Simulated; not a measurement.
# Ni4Sn2Hf4, PBE: a self-consistent calculation at fixed positions

Program: an electronic-structure code (development build), plane waves with its own PAW datasets. The cell is a known structure type with other elements put in, then strained and with its atoms displaced. It was generated, and needn't be a real material.

## Input

Lengths are in Å, energies in eV and positions fractional. Keys for the starting density, mixing and convergence are left out.

```yaml
crystal:
  lattice:
    - [7.198871, -0.093404, 0.113533]
    - [-0.093404, 7.437616, 0.113116]
    - [0.054863, 0.054662, 3.400722]
  atoms:
    - { symbol: Ni, position: [0.357891, 0.885833, 0.013614] }
    - { symbol: Ni, position: [0.117807, 0.383358, 0.032834] }
    - { symbol: Ni, position: [0.595003, 0.144751, 0.035749] }
    - { symbol: Ni, position: [0.857516, 0.613977, 0.994935] }
    - { symbol: Sn, position: [0.00654, 0.984802, 0.021373] }
    - { symbol: Sn, position: [0.504794, 0.491486, 0.960549] }
    - { symbol: Hf, position: [0.161673, 0.690543, 0.513742] }
    - { symbol: Hf, position: [0.332136, 0.176917, 0.483242] }
    - { symbol: Hf, position: [0.843718, 0.327446, 0.513344] }
    - { symbol: Hf, position: [0.664482, 0.833454, 0.495034] }
kpoints:
  mp_grid: { grid: [3, 3, 5], shift: [0.5, 0.0, 0.5] }
magnetization:
  spin_polarized: false
scf:
  occupations: { method: fermi_dirac, width: 0.0693 }
  lower_state_search: "off"
hamiltonian:
  pseudopotentials: { kind: paw }
  xc: pbe
basis:
  ecutwfc: 420
```

## Result

- Free energy: -98297.2561 eV per cell, -9829.7256 eV per atom (its zero depends on the PAW datasets)
- Energy extrapolated to zero smearing: -98297.2071 eV per cell
- Valence electrons: 204
- k-points at the start of the run: 23
- Spin: not polarised

Electrons near each atom are the smooth valence density's integral over a sphere (radii in Å: Ni 1.38, Sn 1.40, Hf 1.40). The spheres may overlap, only waves up to 11 Å⁻¹ are summed, and the values aren't ionic charges.

| Atom | Electrons |
|---|---|
| Ni 1 | 17.85 |
| Ni 2 | 17.77 |
| Ni 3 | 17.85 |
| Ni 4 | 17.79 |
| Sn 5 | 12.37 |
| Sn 6 | 12.34 |
| Hf 7 | 23.92 |
| Hf 8 | 23.98 |
| Hf 9 | 23.92 |
| Hf 10 | 23.82 |

Long-wave Fourier components of the smooth valence density, as its integral over the cell times exp(-iG·r), in electrons:

| h k l | d, Å | Re | Im |
|---|---|---|---|
| 0 1 0 | 7.433 | 0.41 | -1.55 |
| 1 0 0 | 7.194 | 0.29 | -2.73 |
| 1 -1 0 | 5.239 | -30.7 | -11.2 |
| 1 1 0 | 5.103 | -30.6 | -2.69 |
| 0 2 0 | 3.716 | -26.2 | 7.51 |
| 2 0 0 | 3.597 | -15.9 | -0.76 |
| 0 0 1 | 3.398 | 0.06 | -5.36 |
| 1 -2 0 | 3.338 | 11.7 | -4.22 |
| 2 -1 0 | 3.272 | -20.2 | 8.40 |
| 1 2 0 | 3.267 | -8.89 | 7.57 |
| 2 1 0 | 3.205 | 19.8 | -9.89 |
| 0 1 1 | 3.128 | -8.66 | -8.18 |
| 1 0 1 | 3.112 | -4.98 | -0.03 |
| 0 1 -1 | 3.054 | 1.31 | 4.96 |

This state isn't known to be the ground state.
